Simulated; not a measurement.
# Sb, r2SCAN: a self-consistent calculation at fixed positions

Program: an electronic-structure code (development build), plane waves with its own PAW datasets. The system is an isolated atom, molecule or cluster in a periodic box.

## Input

Lengths are in Å, energies in eV and positions fractional. Keys for the starting density, mixing and convergence are left out.

```yaml
crystal:
  lattice:
    - [9.541807, 0.0, 0.0]
    - [0.0, 8.427127, 0.0]
    - [0.0, 0.0, 10.013856]
  atoms:
    - { symbol: Sb, position: [0.127402, 0.968503, 0.693782] }
kpoints:
  mp_grid: { grid: [1, 1, 1], shift: [0.0, 0.0, 0.0] }
magnetization:
  spin_polarized: false
scf:
  occupations: { method: fermi_dirac, width: 0.0141 }
  lower_state_search: "off"
hamiltonian:
  pseudopotentials: { kind: paw }
  xc: r2scan
basis:
  ecutwfc: 500
```

## Result

- Free energy: -6494.6369 eV per cell, -6494.6369 eV per atom (its zero depends on the PAW datasets)
- Energy extrapolated to zero smearing: -6494.6076 eV per cell
- Valence electrons: 15
- k-points at the start of the run: 1
- Spin: not polarised

Electrons near each atom are the smooth valence density's integral over a sphere (radii in Å: Sb 1.40). The spheres may overlap, only waves up to 11 Å⁻¹ are summed, and the values aren't ionic charges.

| Atom | Electrons |
|---|---|
| Sb 1 | 12.79 |

Long-wave Fourier components of the smooth valence density, as its integral over the cell times exp(-iG·r), in electrons:

| h k l | d, Å | Re | Im |
|---|---|---|---|
| 0 0 1 | 10.014 | -4.88 | 13.2 |
| 1 0 0 | 9.542 | 9.76 | -10.1 |
| 0 1 0 | 8.427 | 13.5 | 2.71 |
| 1 0 1 | 6.908 | 5.72 | 11.9 |
| 1 0 -1 | 6.908 | -12.1 | -5.35 |
| 0 1 1 | 6.448 | -6.81 | 11.1 |
| 0 1 -1 | 6.448 | -2.01 | -12.8 |
| 1 1 0 | 6.316 | 10.6 | -7.32 |
| 1 -1 0 | 6.316 | 7.00 | -10.9 |
| 1 1 1 | 5.342 | 3.02 | 11.9 |
| 1 1 -1 | 5.342 | -10.0 | -7.07 |
| 1 -1 1 | 5.342 | 7.37 | 9.79 |
| 1 -1 -1 | 5.342 | -12.0 | -2.66 |
| 0 0 2 | 5.007 | -9.08 | -7.75 |

This state isn't known to be the ground state.
